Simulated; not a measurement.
# In4As4Sr2, PBE: a self-consistent calculation at fixed positions

Program: an electronic-structure code (development build), plane waves with its own PAW datasets. The cell is a crystal's, with a point defect. It was generated, and needn't be a real material.

## Input

Lengths are in Å, energies in eV and positions fractional. Keys for the starting density, mixing and convergence are left out.

```yaml
crystal:
  lattice:
    - [2.102479, 3.647433, -0.015501]
    - [-2.113395, 3.653735, -0.023567]
    - [0.034594, -0.096748, 18.202257]
  atoms:
    - { symbol: In, position: [0.295286, 0.309982, 0.166747] }
    - { symbol: In, position: [0.711902, 0.508978, 0.67463] }
    - { symbol: In, position: [0.357795, 0.287328, 0.31435] }
    - { symbol: As, position: [0.716119, 0.578306, 0.812746] }
    - { symbol: Sr, position: [0.954977, 0.928846, 0.985237] }
    - { symbol: Sr, position: [0.915858, 0.982573, 0.513885] }
    - { symbol: As, position: [0.308373, 0.357732, 0.60924] }
    - { symbol: In, position: [0.623797, 0.729385, 0.10202] }
    - { symbol: As, position: [0.331473, 0.269078, 0.880192] }
    - { symbol: As, position: [0.707955, 0.599155, 0.387881] }
kpoints:
  mp_grid: { grid: [5, 5, 1], shift: [0.0, 0.0, 0.0] }
magnetization:
  spin_polarized: false
scf:
  occupations: { method: fermi_dirac, width: 0.0337 }
  lower_state_search: "off"
hamiltonian:
  pseudopotentials: { kind: paw }
  xc: pbe
basis:
  ecutwfc: 420
```

## Result

- Free energy: -48904.8359 eV per cell, -4890.4836 eV per atom (its zero depends on the PAW datasets)
- Energy extrapolated to zero smearing: -48904.8229 eV per cell
- Valence electrons: 132
- k-points at the start of the run: 13
- Spin: not polarised

Electrons near each atom are the smooth valence density's integral over a sphere (radii in Å: In 1.40, As 1.40, Sr 1.40). The spheres may overlap, only waves up to 11 Å⁻¹ are summed, and the values aren't ionic charges.

| Atom | Electrons |
|---|---|
| In 1 | 11.66 |
| In 2 | 11.64 |
| In 3 | 11.44 |
| As 4 | 13.91 |
| Sr 5 | 8.11 |
| Sr 6 | 8.10 |
| As 7 | 14.33 |
| In 8 | 11.75 |
| As 9 | 13.97 |
| As 10 | 14.03 |

Long-wave Fourier components of the smooth valence density, as the integral over the cell of the density times exp(-iG·r), in electrons:

| h k l | d, Å | Re | Im |
|---|---|---|---|
| 0 0 1 | 18.201 | -0.48 | 6.22 |
| 0 0 2 | 9.101 | -4.40 | 1.40 |
| 0 0 3 | 6.067 | -1.25 | 1.61 |
| 0 0 4 | 4.550 | -40.0 | -8.78 |
| 0 1 0 | 3.656 | -32.0 | -12.5 |
| 1 1 0 | 3.650 | -29.2 | -1.05 |
| 1 0 0 | 3.646 | -21.0 | 5.34 |
| 0 0 5 | 3.640 | 4.20 | 0.58 |
| 0 1 -1 | 3.590 | 7.16 | 13.5 |
| 1 1 -1 | 3.587 | -13.0 | -6.34 |
| 0 1 1 | 3.578 | 11.6 | -6.47 |
| 1 0 -1 | 3.577 | 5.15 | -8.07 |
| 1 0 1 | 3.574 | -9.44 | -1.46 |
| 1 1 1 | 3.572 | -0.91 | 5.88 |

This state isn't known to be the ground state.
